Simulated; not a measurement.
# Se2Ni, PBE with spin-orbit coupling: a self-consistent calculation at fixed positions

Program: an electronic-structure code (development build), plane waves with its own PAW datasets. The cell is a known structure type with other elements put in, at an estimated volume. It was generated, and needn't be a real material.

## Input

Lengths are in Å, energies in eV and positions fractional. Keys for the starting density, mixing and convergence are left out.

```yaml
crystal:
  lattice:
    - [3.192962, 0.0, 0.0]
    - [-1.596481, 2.76519, 0.0]
    - [-1.596481, 0.92173, 6.269533]
  atoms:
    - { symbol: Se, position: [0.7497, 0.2503, 0.249] }
    - { symbol: Ni, position: [0.3333, 0.6667, 0.0], spin: 2, spin_axis: [-0.2443, 0.14105, 0.95939] }
    - { symbol: Se, position: [0.5833, 0.4167, 0.75] }
kpoints:
  mp_grid: { grid: [7, 7, 3], shift: [0.0, 0.0, 0.0] }
magnetization:
  noncollinear: true
  spin_orbit: true
scf:
  occupations: { method: fermi_dirac, width: 0.0678 }
hamiltonian:
  pseudopotentials: { kind: paw_fr }
  xc: pbe
basis:
  ecutwfc: 420
```

## Result

- Free energy: -16778.6031 eV per cell, -5592.8677 eV per atom (its zero depends on the PAW datasets)
- Energy extrapolated to zero smearing: -16778.5826 eV per cell
- Valence electrons: 50
- k-points at the start of the run: 147
- Spin: spinor wavefunctions, with every site's spin moment under 0.01 μB

Electrons near each atom are the smooth valence density's integral over a sphere (radii in Å: Se 1.40, Ni 1.38). The spheres may overlap, only waves up to 11 Å⁻¹ are summed, and the values aren't ionic charges.

| Atom | Electrons |
|---|---|
| Se 1 | 14.94 |
| Ni 2 | 17.89 |
| Se 3 | 14.93 |

Long-wave Fourier components of the smooth valence density, as its integral over the cell times exp(-iG·r), in electrons:

| h k l | d, Å | Re | Im |
|---|---|---|---|
| 0 0 1 | 6.269 | 16.8 | 0.00 |
| 0 0 2 | 3.135 | -8.36 | -0.14 |
| 0 1 0 | 2.736 | -15.3 | -4.03 |
| 1 0 0 | 2.736 | -15.3 | 4.03 |
| 1 -1 -1 | 2.736 | -15.3 | -4.04 |
| 0 1 1 | 2.653 | -11.3 | 2.37 |
| 1 0 -1 | 2.653 | -11.3 | -2.37 |
| 1 -1 0 | 2.653 | -11.3 | 2.38 |
| 0 1 -1 | 2.384 | -1.38 | 18.1 |
| 1 0 1 | 2.384 | -1.38 | -18.1 |
| 1 -1 -2 | 2.384 | -1.39 | 18.1 |
| 0 1 2 | 2.228 | 1.70 | 22.8 |
| 1 0 -2 | 2.228 | 1.70 | -22.8 |
| 1 -1 1 | 2.228 | 1.70 | 22.8 |

This state isn't known to be the ground state.
